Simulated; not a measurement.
# BaRhHo2O5, PBE: a self-consistent calculation at fixed positions

Program: an electronic-structure code (development build), plane waves with its own PAW datasets. The cell is a known structure type with other elements put in, then strained and with its atoms displaced. It was generated, and needn't be a real material.

## Input

Lengths are in Å, energies in eV and positions fractional. Keys for the starting density, mixing and convergence are left out.

```yaml
crystal:
  lattice:
    - [-0.058495, 5.896116, -0.154808]
    - [3.71194, -0.037619, -0.093695]
    - [1.969664, 3.081137, -5.880269]
  atoms:
    - { symbol: Ba, position: [0.00383, 0.976288, 0.964776] }
    - { symbol: Rh, position: [0.544849, 0.588743, 0.979234] }
    - { symbol: Ho, position: [0.727476, 0.172154, 0.603017] }
    - { symbol: Ho, position: [0.319424, 0.854638, 0.376061] }
    - { symbol: O, position: [0.140987, 0.380805, 0.266913] }
    - { symbol: O, position: [0.568462, 0.344284, 0.304789] }
    - { symbol: O, position: [0.898231, 0.632614, 0.734143] }
    - { symbol: O, position: [0.414427, 0.624986, 0.72155] }
    - { symbol: O, position: [0.489472, 0.988569, 0.000171] }
kpoints:
  mp_grid: { grid: [4, 5, 3], shift: [0.5, 0.5, 0.0] }
magnetization:
  spin_polarized: false
scf:
  occupations: { method: fermi_dirac }
  lower_state_search: "off"
hamiltonian:
  pseudopotentials: { kind: paw }
  xc: pbe
basis:
  ecutwfc: 420
```

## Result

- Free energy: -37827.8407 eV per cell, -4203.0934 eV per atom (its zero depends on the PAW datasets)
- Energy extrapolated to zero smearing: -37827.1741 eV per cell
- Valence electrons: 99
- k-points at the start of the run: 30
- Spin: not polarised

Electrons near each atom are the smooth valence density's integral over a sphere (radii in Å: Ba 1.40, Rh 1.40, Ho 1.40, O 0.95). The spheres may overlap, only waves up to 11 Å⁻¹ are summed, and the values aren't ionic charges.

| Atom | Electrons |
|---|---|
| Ba 1 | 7.44 |
| Rh 2 | 17.85 |
| Ho 3 | 19.14 |
| Ho 4 | 19.23 |
| O 5 | 5.63 |
| O 6 | 5.66 |
| O 7 | 5.72 |
| O 8 | 5.60 |
| O 9 | 6.20 |

Long-wave Fourier components of the smooth valence density, as its integral over the cell times exp(-iG·r), in electrons:

| h k l | d, Å | Re | Im |
|---|---|---|---|
| 0 0 1 | 5.745 | -4.33 | 1.90 |
| 1 0 1 | 5.358 | -28.5 | 5.15 |
| 1 0 0 | 5.131 | -24.3 | 3.33 |
| 0 1 1 | 3.582 | -9.75 | 7.16 |
| 0 1 0 | 3.477 | 2.12 | 5.55 |
| 1 0 2 | 3.292 | 13.6 | 1.32 |
| 1 -1 0 | 3.169 | -15.6 | 4.04 |
| 1 0 -1 | 3.135 | 15.8 | -2.68 |
| 1 1 1 | 3.107 | -18.2 | -1.95 |
| 2 0 1 | 2.945 | 25.9 | -7.31 |
| 0 0 2 | 2.872 | 4.71 | 5.84 |
| 1 1 2 | 2.818 | 28.4 | -8.03 |
| 1 -1 -1 | 2.792 | 31.0 | -1.79 |
| 1 -1 1 | 2.758 | 21.7 | 4.43 |

This state isn't known to be the ground state.
